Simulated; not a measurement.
# Rh3LuB, r2SCAN with spin-orbit coupling: a self-consistent calculation at fixed positions

Program: an electronic-structure code (development build), plane waves with its own PAW datasets. The cell matches entry 1511230 of the Crystallography Open Database, at 0.967 times its volume per atom.

## Input

Lengths are in Å, energies in eV and positions fractional. Keys for the starting density, mixing and convergence are left out.

```yaml
crystal:
  lattice:
    - [4.091286, 0.0, 0.0]
    - [0.0, 4.091286, 0.0]
    - [0.0, 0.0, 4.091286]
  atoms:
    - { symbol: Rh, position: [0.0, 0.5, 0.5], spin: 1, spin_axis: [0.0, 0.0, 1.0] }
    - { symbol: Rh, position: [0.5, 0.0, 0.5], spin: 1, spin_axis: [0.0, 0.0, 1.0] }
    - { symbol: Rh, position: [0.5, 0.5, 0.0], spin: 1, spin_axis: [0.0, 0.0, 1.0] }
    - { symbol: Lu, position: [0.0, 0.0, 0.0] }
    - { symbol: B, position: [0.5, 0.5, 0.5] }
kpoints:
  mp_grid: { grid: [5, 5, 5], shift: [0.0, 0.0, 0.0] }
magnetization:
  noncollinear: true
  spin_orbit: true
scf:
  occupations: { method: fermi_dirac, width: 0.0214 }
hamiltonian:
  pseudopotentials: { kind: paw_fr }
  xc: r2scan
basis:
  ecutwfc: 500
```

## Result

- Free energy: -34104.8617 eV per cell, -6820.9723 eV per atom (its zero depends on the PAW datasets)
- Energy extrapolated to zero smearing: -34104.8599 eV per cell
- Valence electrons: 79
- k-points at the start of the run: 18
- Spin: spinor wavefunctions
- Total spin moment of the cell: about (0.0, 0.0, 0.3) μB

Electrons near each atom are the smooth valence density's integral over a sphere (radii in Å: Rh 1.40, Lu 1.40, B 1.15). The spheres may overlap, only waves up to 11 Å⁻¹ are summed, and the values aren't ionic charges. The spin moments are the program's own, under a smooth weight round each atom that overlaps its neighbours', so an atom can show some of a neighbour's spin and they needn't add up to the total.

| Atom | Electrons | Spin moment (x, y, z), μB |
|---|---|---|
| Rh 1 | 16.65 | 0.00, 0.00, 0.10 |
| Rh 2 | 16.65 | 0.00, 0.00, 0.10 |
| Rh 3 | 16.65 | 0.00, 0.00, 0.10 |
| Lu 4 | 23.04 | 0.00, 0.00, -0.01 |
| B 5 | 3.67 | 0.00, 0.00, 0.01 |

Long-wave Fourier components of the smooth valence density, as its integral over the cell times exp(-iG·r), in electrons:

| h k l | d, Å | Re | Im |
|---|---|---|---|
| 0 0 1 | 4.091 | 4.90 | 0.00 |
| 0 1 0 | 4.091 | 4.90 | 0.00 |
| 1 0 0 | 4.091 | 4.90 | 0.00 |
| 0 1 1 | 2.893 | 7.68 | 0.00 |
| 0 1 -1 | 2.893 | 7.68 | 0.00 |
| 1 0 1 | 2.893 | 7.68 | 0.00 |
| 1 0 -1 | 2.893 | 7.68 | 0.00 |
| 1 1 0 | 2.893 | 7.68 | 0.00 |
| 1 -1 0 | 2.893 | 7.68 | 0.00 |
| 1 1 1 | 2.362 | 38.8 | 0.00 |
| 1 1 -1 | 2.362 | 38.8 | 0.00 |
| 1 -1 1 | 2.362 | 38.8 | 0.00 |
| 1 -1 -1 | 2.362 | 38.8 | 0.00 |
| 0 0 2 | 2.046 | 34.0 | 0.00 |

This state isn't known to be the ground state.
